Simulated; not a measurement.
# Al3Y3Ge2Ni, PBE: a self-consistent calculation at fixed positions

Program: an electronic-structure code (development build), plane waves with its own PAW datasets. The cell is strained, with displaced atoms. It was generated, and needn't be a real material.

## Input

Lengths are in Å, energies in eV and positions fractional. Keys for the starting density, mixing and convergence are left out.

```yaml
crystal:
  lattice:
    - [7.154452, -0.05915, -0.02026]
    - [-0.05915, 7.072305, 0.011963]
    - [-0.01212, 0.007157, 4.214246]
  atoms:
    - { symbol: Al, position: [0.217532, 0.976571, 0.494551] }
    - { symbol: Al, position: [0.78923, 0.812837, 0.501197] }
    - { symbol: Al, position: [0.012846, 0.221359, 0.502028] }
    - { symbol: "Y", position: [0.573943, 0.0176, 0.039782] }
    - { symbol: "Y", position: [0.397456, 0.42184, 0.972823] }
    - { symbol: "Y", position: [0.953126, 0.605157, 0.979737] }
    - { symbol: Ge, position: [0.315892, 0.710084, 0.496152] }
    - { symbol: Ge, position: [0.627503, 0.362589, 0.548956] }
    - { symbol: Ni, position: [0.980849, 0.021194, 0.956304] }
kpoints:
  mp_grid: { grid: [3, 3, 4], shift: [0.5, 0.5, 0.0] }
magnetization:
  spin_polarized: false
scf:
  occupations: { method: methfessel_paxton, width: 0.0265 }
  lower_state_search: "off"
hamiltonian:
  pseudopotentials: { kind: paw }
  xc: pbe
basis:
  ecutwfc: 420
```

## Result

- Free energy: -27586.9856 eV per cell, -3065.2206 eV per atom (its zero depends on the PAW datasets)
- Energy extrapolated to zero smearing: -27586.9856 eV per cell
- Valence electrons: 88
- k-points at the start of the run: 19
- Spin: not polarised

Electrons near each atom are the smooth valence density's integral over a sphere (radii in Å: Al 1.40, Y 1.40, Ge 1.40, Ni 1.38). The spheres may overlap, only waves up to 11 Å⁻¹ are summed, and the values aren't ionic charges.

| Atom | Electrons |
|---|---|
| Al 1 | 2.57 |
| Al 2 | 2.03 |
| Al 3 | 2.08 |
| Y 4 | 8.83 |
| Y 5 | 9.02 |
| Y 6 | 8.82 |
| Ge 7 | 13.12 |
| Ge 8 | 12.95 |
| Ni 9 | 17.50 |

Long-wave Fourier components of the smooth valence density, as its integral over the cell times exp(-iG·r), in electrons:

| h k l | d, Å | Re | Im |
|---|---|---|---|
| 1 0 0 | 7.154 | -0.90 | 0.62 |
| 0 1 0 | 7.072 | 2.47 | 0.97 |
| 1 -1 0 | 5.071 | 3.15 | -2.90 |
| 1 1 0 | 4.988 | 28.7 | 10.9 |
| 0 0 1 | 4.214 | 9.76 | 7.78 |
| 1 0 -1 | 3.640 | 21.7 | 2.06 |
| 0 1 1 | 3.625 | 20.7 | -5.69 |
| 1 0 1 | 3.622 | 17.7 | 8.34 |
| 0 1 -1 | 3.615 | 14.4 | -3.15 |
| 2 0 0 | 3.577 | 16.6 | 5.10 |
| 0 2 0 | 3.536 | 13.5 | -0.04 |
| 1 -1 -1 | 3.251 | 15.1 | -0.60 |
| 1 -1 1 | 3.231 | 21.5 | 10.4 |
| 1 1 -1 | 3.222 | -12.5 | 4.19 |

This state isn't known to be the ground state.
